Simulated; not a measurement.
# Se6Pt4, PBE: a self-consistent calculation at fixed positions

Program: an electronic-structure code (development build), plane waves with its own PAW datasets. The cell is a known structure type with other elements put in, then strained and with its atoms displaced. It was generated, and needn't be a real material.

## Input

Lengths are in Å, energies in eV and positions fractional. Keys for the starting density, mixing and convergence are left out.

```yaml
crystal:
  lattice:
    - [3.87471, -0.002919, -0.002493]
    - [-1.939883, 3.340259, 0.004162]
    - [-0.00888, -2.211595, 16.355859]
  atoms:
    - { symbol: Se, position: [0.164834, 0.312062, 0.435606] }
    - { symbol: Se, position: [0.871295, 0.709153, 0.563947] }
    - { symbol: Pt, position: [0.343415, 0.699067, 0.041689] }
    - { symbol: Pt, position: [0.661942, 0.305803, 0.95852] }
    - { symbol: Se, position: [0.052031, 0.110898, 0.120161] }
    - { symbol: Se, position: [0.948398, 0.935346, 0.877754] }
    - { symbol: Pt, position: [0.45401, 0.920517, 0.345137] }
    - { symbol: Pt, position: [0.530415, 0.094686, 0.650917] }
    - { symbol: Se, position: [0.229737, 0.490511, 0.722385] }
    - { symbol: Se, position: [0.732784, 0.515938, 0.277367] }
kpoints:
  mp_grid: { grid: [5, 5, 2], shift: [0.0, 0.5, 0.0] }
magnetization:
  spin_polarized: false
scf:
  occupations: { method: fermi_dirac }
  lower_state_search: "off"
hamiltonian:
  pseudopotentials: { kind: paw }
  xc: pbe
basis:
  ecutwfc: 420
```

## Result

- Free energy: -82909.1060 eV per cell, -8290.9106 eV per atom (its zero depends on the PAW datasets)
- Energy extrapolated to zero smearing: -82909.0400 eV per cell
- Valence electrons: 168
- k-points at the start of the run: 26
- Spin: not polarised

Electrons near each atom are the smooth valence density's integral over a sphere (radii in Å: Se 1.40, Pt 1.40). The spheres may overlap, only waves up to 11 Å⁻¹ are summed, and the values aren't ionic charges.

| Atom | Electrons |
|---|---|
| Se 1 | 14.86 |
| Se 2 | 14.90 |
| Pt 3 | 17.05 |
| Pt 4 | 17.03 |
| Se 5 | 14.89 |
| Se 6 | 14.87 |
| Pt 7 | 17.05 |
| Pt 8 | 17.03 |
| Se 9 | 14.99 |
| Se 10 | 15.05 |

Long-wave Fourier components of the smooth valence density, as its integral over the cell times exp(-iG·r), in electrons:

| h k l | d, Å | Re | Im |
|---|---|---|---|
| 0 0 1 | 16.358 | 2.33 | -0.17 |
| 0 0 2 | 8.179 | 11.5 | -0.29 |
| 0 0 3 | 5.453 | 36.6 | 0.68 |
| 0 0 4 | 4.089 | -13.8 | -1.65 |
| 1 -1 0 | 3.346 | -0.32 | 0.69 |
| 1 0 0 | 3.341 | 0.11 | -2.48 |
| 0 1 -1 | 3.331 | 4.70 | -2.98 |
| 1 -1 1 | 3.322 | 1.74 | 2.06 |
| 1 0 -1 | 3.318 | 3.28 | -1.41 |
| 0 1 0 | 3.309 | 1.51 | -2.71 |
| 0 0 5 | 3.272 | -21.4 | -0.74 |
| 1 -1 -1 | 3.236 | 3.43 | 6.21 |
| 1 0 1 | 3.231 | 4.35 | 5.67 |
| 0 1 -2 | 3.220 | 1.04 | -1.15 |

This state isn't known to be the ground state.
